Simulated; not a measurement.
# Rb2Pt3S4, PBE: a self-consistent calculation at fixed positions

Program: an electronic-structure code (development build), plane waves with its own PAW datasets. The cell is strained, with displaced atoms. It was generated, and needn't be a real material.

## Input

Lengths are in Å, energies in eV and positions fractional. Keys for the starting density, mixing and convergence are left out.

```yaml
crystal:
  lattice:
    - [-2.941658, 5.35759, -0.015332]
    - [3.269802, 0.174624, 6.958947]
    - [3.287253, 5.561313, 0.13394]
  atoms:
    - { symbol: Rb, position: [0.339896, 0.670943, 0.66211] }
    - { symbol: Rb, position: [0.674074, 0.329162, 0.328347] }
    - { symbol: Pt, position: [0.002327, 0.003493, 0.990989] }
    - { symbol: S, position: [0.299636, 0.236539, 0.059136] }
    - { symbol: S, position: [0.955474, 0.231061, 0.717682] }
    - { symbol: S, position: [0.710886, 0.756791, 0.939207] }
    - { symbol: S, position: [0.073539, 0.753956, 0.287859] }
    - { symbol: Pt, position: [0.99454, 0.993976, 0.492212] }
    - { symbol: Pt, position: [0.479237, 0.971996, 0.994253] }
kpoints:
  mp_grid: { grid: [4, 3, 4], shift: [0.0, 0.5, 0.0] }
magnetization:
  spin_polarized: false
scf:
  occupations: { method: fermi_dirac, width: 0.0238 }
  lower_state_search: "off"
hamiltonian:
  pseudopotentials: { kind: paw }
  xc: pbe
basis:
  ecutwfc: 420
```

## Result

- Free energy: -47717.1497 eV per cell, -5301.9055 eV per atom (its zero depends on the PAW datasets)
- Energy extrapolated to zero smearing: -47717.1497 eV per cell
- Valence electrons: 96
- k-points at the start of the run: 26
- Spin: not polarised

Electrons near each atom are the smooth valence density's integral over a sphere (radii in Å: Rb 1.40, Pt 1.40, S 1.32). The spheres may overlap, only waves up to 11 Å⁻¹ are summed, and the values aren't ionic charges.

| Atom | Electrons |
|---|---|
| Rb 1 | 7.45 |
| Rb 2 | 7.45 |
| Pt 3 | 16.90 |
| S 4 | 5.33 |
| S 5 | 5.35 |
| S 6 | 5.38 |
| S 7 | 5.53 |
| Pt 8 | 16.98 |
| Pt 9 | 17.21 |

Long-wave Fourier components of the smooth valence density, as its integral over the cell times exp(-iG·r), in electrons:

| h k l | d, Å | Re | Im |
|---|---|---|---|
| 0 1 0 | 6.878 | 42.8 | 3.12 |
| 1 0 1 | 5.450 | -12.4 | -2.62 |
| 0 1 1 | 5.242 | 13.8 | 2.36 |
| 0 0 1 | 5.061 | 14.7 | 0.54 |
| 1 -1 0 | 4.959 | 13.8 | 0.95 |
| 1 0 0 | 4.863 | 14.2 | -2.03 |
| 1 1 1 | 4.312 | -18.8 | -6.35 |
| 1 -1 1 | 4.232 | -19.9 | 1.19 |
| 0 2 1 | 3.627 | 17.7 | 3.54 |
| 1 -2 0 | 3.507 | 18.7 | 3.14 |
| 0 1 -1 | 3.451 | 18.0 | 0.19 |
| 0 2 0 | 3.439 | 17.7 | 3.77 |
| 1 1 0 | 3.406 | 18.6 | -3.69 |
| 1 1 2 | 3.171 | -0.02 | -1.01 |

This state isn't known to be the ground state.
